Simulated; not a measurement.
# Sr2In2S4O2, a composed functional: a self-consistent calculation at fixed positions

Program: an electronic-structure code (development build), plane waves with its own PAW datasets. The cell is a known structure type with other elements put in, then strained and with its atoms displaced. It was generated, and needn't be a real material.

## Input

Lengths are in Å, energies in eV and positions fractional. Keys for the starting density, mixing and convergence are left out.

```yaml
crystal:
  lattice:
    - [4.1682, -0.008854, 0.017109]
    - [-0.008857, 4.00091, -0.028961]
    - [0.054559, -0.092321, 13.450895]
  atoms:
    - { symbol: Sr, position: [0.272137, 0.263872, 0.100766] }
    - { symbol: Sr, position: [0.711939, 0.754083, 0.917383] }
    - { symbol: In, position: [0.202187, 0.278949, 0.598232] }
    - { symbol: In, position: [0.796244, 0.75314, 0.384446] }
    - { symbol: S, position: [0.194689, 0.224857, 0.397552] }
    - { symbol: S, position: [0.721134, 0.809746, 0.587265] }
    - { symbol: S, position: [0.312352, 0.274315, 0.79516] }
    - { symbol: S, position: [0.704431, 0.798357, 0.197784] }
    - { symbol: O, position: [0.701075, 0.221635, 0.992383] }
    - { symbol: O, position: [0.280442, 0.767048, 0.989667] }
kpoints:
  mp_grid: { grid: [4, 5, 2], shift: [0.5, 0.0, 0.5] }
magnetization:
  spin_polarized: false
scf:
  occupations: { method: fermi_dirac }
  lower_state_search: "off"
hamiltonian:
  pseudopotentials: { kind: paw }
  xc: { exchange: { rpw86: 0.5, pbe: 0.5 }, correlation: pbe }
basis:
  ecutwfc: 420
```

## Result

- Free energy: -23151.7308 eV per cell, -2315.1731 eV per atom (its zero depends on the PAW datasets)
- Energy extrapolated to zero smearing: -23151.5938 eV per cell
- Valence electrons: 82
- k-points at the start of the run: 20
- Spin: not polarised

Electrons near each atom are the smooth valence density's integral over a sphere (radii in Å: Sr 1.40, In 1.40, S 1.32, O 0.95). The spheres may overlap, only waves up to 11 Å⁻¹ are summed, and the values aren't ionic charges.

| Atom | Electrons |
|---|---|
| Sr 1 | 8.13 |
| Sr 2 | 8.49 |
| In 3 | 11.23 |
| In 4 | 11.33 |
| S 5 | 5.27 |
| S 6 | 5.19 |
| S 7 | 5.03 |
| S 8 | 5.21 |
| O 9 | 5.58 |
| O 10 | 5.57 |

Long-wave Fourier components of the smooth valence density, as its integral over the cell times exp(-iG·r), in electrons:

| h k l | d, Å | Re | Im |
|---|---|---|---|
| 0 0 1 | 13.450 | 2.22 | -1.67 |
| 0 0 2 | 6.725 | 18.5 | 1.11 |
| 0 0 3 | 4.483 | 11.9 | 3.44 |
| 1 0 0 | 4.168 | -1.51 | 0.22 |
| 0 1 0 | 4.001 | 2.19 | -0.02 |
| 1 0 1 | 3.990 | -2.75 | -1.42 |
| 1 0 -1 | 3.972 | -17.0 | 2.62 |
| 0 1 -1 | 3.849 | -6.40 | 2.95 |
| 0 1 1 | 3.820 | 8.21 | -0.73 |
| 1 0 2 | 3.556 | -16.3 | 0.90 |
| 1 0 -2 | 3.530 | 15.7 | -1.03 |
| 0 1 -2 | 3.460 | 18.0 | -0.76 |
| 0 1 2 | 3.417 | -15.5 | 1.02 |
| 0 0 4 | 3.362 | -14.1 | 0.07 |

This state isn't known to be the ground state.
